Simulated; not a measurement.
# Cu4Ba3Te12Y4, a composed functional: a self-consistent calculation at fixed positions

Program: an electronic-structure code (development build), plane waves with its own PAW datasets. The cell is a crystal's, with a point defect. It was generated, and needn't be a real material.

## Input

Lengths are in Å, energies in eV and positions fractional. Keys for the starting density, mixing and convergence are left out.

```yaml
crystal:
  lattice:
    - [8.576128, 0.026208, -0.008438]
    - [2.122138, -7.224611, -0.037641]
    - [4.298884, -0.041437, -11.029228]
  atoms:
    - { symbol: Cu, position: [0.359092, 0.091088, 0.748083] }
    - { symbol: Cu, position: [0.864221, 0.066314, 0.752139] }
    - { symbol: Cu, position: [0.145623, 0.928734, 0.252408] }
    - { symbol: Cu, position: [0.618344, 0.942068, 0.255332] }
    - { symbol: Ba, position: [0.487661, 0.516052, 0.761269] }
    - { symbol: Ba, position: [0.989954, 0.489834, 0.751116] }
    - { symbol: Ba, position: [0.998848, 0.519937, 0.254988] }
    - { symbol: Te, position: [0.216992, 0.263331, 0.9434] }
    - { symbol: Te, position: [0.724654, 0.25576, 0.942719] }
    - { symbol: Te, position: [0.089995, 0.720096, 0.433303] }
    - { symbol: Te, position: [0.60646, 0.731165, 0.439348] }
    - { symbol: Te, position: [0.281203, 0.748858, 0.05968] }
    - { symbol: Te, position: [0.768209, 0.73272, 0.067401] }
    - { symbol: Te, position: [0.378284, 0.295727, 0.566315] }
    - { symbol: Te, position: [0.898822, 0.274449, 0.565772] }
    - { symbol: "Y", position: [0.013846, 0.97491, 0.993501] }
    - { symbol: "Y", position: [0.501892, 0.011146, 0.000376] }
    - { symbol: "Y", position: [0.241649, 0.005905, 0.500266] }
    - { symbol: "Y", position: [0.763602, 0.985555, 0.49367] }
    - { symbol: Te, position: [0.151338, 0.849283, 0.746774] }
    - { symbol: Te, position: [0.659692, 0.859858, 0.743732] }
    - { symbol: Te, position: [0.330555, 0.155558, 0.252376] }
    - { symbol: Te, position: [0.846895, 0.143172, 0.240853] }
kpoints:
  mp_grid: { grid: [3, 3, 2], shift: [0.5, 0.0, 0.0] }
magnetization:
  spin_polarized: false
scf:
  occupations: { method: fermi_dirac }
  lower_state_search: "off"
hamiltonian:
  pseudopotentials: { kind: paw }
  xc: { exchange: { rpbe: 0.11, b88: 0.89 }, correlation: vwn5 }
basis:
  ecutwfc: 420
```

## Result

- Free energy: -145137.9077 eV per cell, -6310.3438 eV per atom (its zero depends on the PAW datasets)
- Energy extrapolated to zero smearing: -145137.7695 eV per cell
- Valence electrons: 342
- k-points at the start of the run: 10
- Spin: not polarised

Electrons near each atom are the smooth valence density's integral over a sphere (radii in Å: Cu 1.40, Ba 1.40, Te 1.40, Y 1.40). The spheres may overlap, only waves up to 11 Å⁻¹ are summed, and the values aren't ionic charges.

| Atom | Electrons |
|---|---|
| Cu 1 | 18.61 |
| Cu 2 | 18.70 |
| Cu 3 | 18.66 |
| Cu 4 | 18.58 |
| Ba 5 | 7.41 |
| Ba 6 | 7.44 |
| Ba 7 | 7.43 |
| Te 8 | 14.38 |
| Te 9 | 14.38 |
| Te 10 | 14.38 |
| Te 11 | 14.34 |
| Te 12 | 14.41 |
| Te 13 | 14.32 |
| Te 14 | 14.31 |
| Te 15 | 14.38 |
| Y 16 | 9.01 |
| Y 17 | 8.96 |
| Y 18 | 8.88 |
| Y 19 | 8.95 |
| Te 20 | 14.41 |
| Te 21 | 14.39 |
| Te 22 | 14.35 |
| Te 23 | 14.28 |

Long-wave Fourier components of the smooth valence density, as its integral over the cell times exp(-iG·r), in electrons:

| h k l | d, Å | Re | Im |
|---|---|---|---|
| 0 0 1 | 11.025 | -0.05 | 8.21 |
| 1 0 0 | 7.718 | 11.1 | -3.50 |
| 1 0 1 | 7.713 | -3.96 | -5.17 |
| 0 1 0 | 7.231 | 98.5 | -0.26 |
| 1 1 1 | 6.149 | 1.41 | 7.10 |
| 1 1 0 | 6.123 | -10.7 | 1.63 |
| 0 1 1 | 6.074 | 34.2 | -10.8 |
| 0 1 -1 | 6.019 | -23.9 | 6.70 |
| 0 0 2 | 5.512 | -34.1 | -0.39 |
| 1 0 -1 | 5.486 | -1.73 | 4.25 |
| 1 0 2 | 5.481 | -5.54 | 2.77 |
| 1 1 2 | 4.841 | 2.69 | -2.14 |
| 1 1 -1 | 4.803 | 7.59 | -9.36 |
| 1 -1 0 | 4.706 | -1.20 | 0.00 |

This state isn't known to be the ground state.
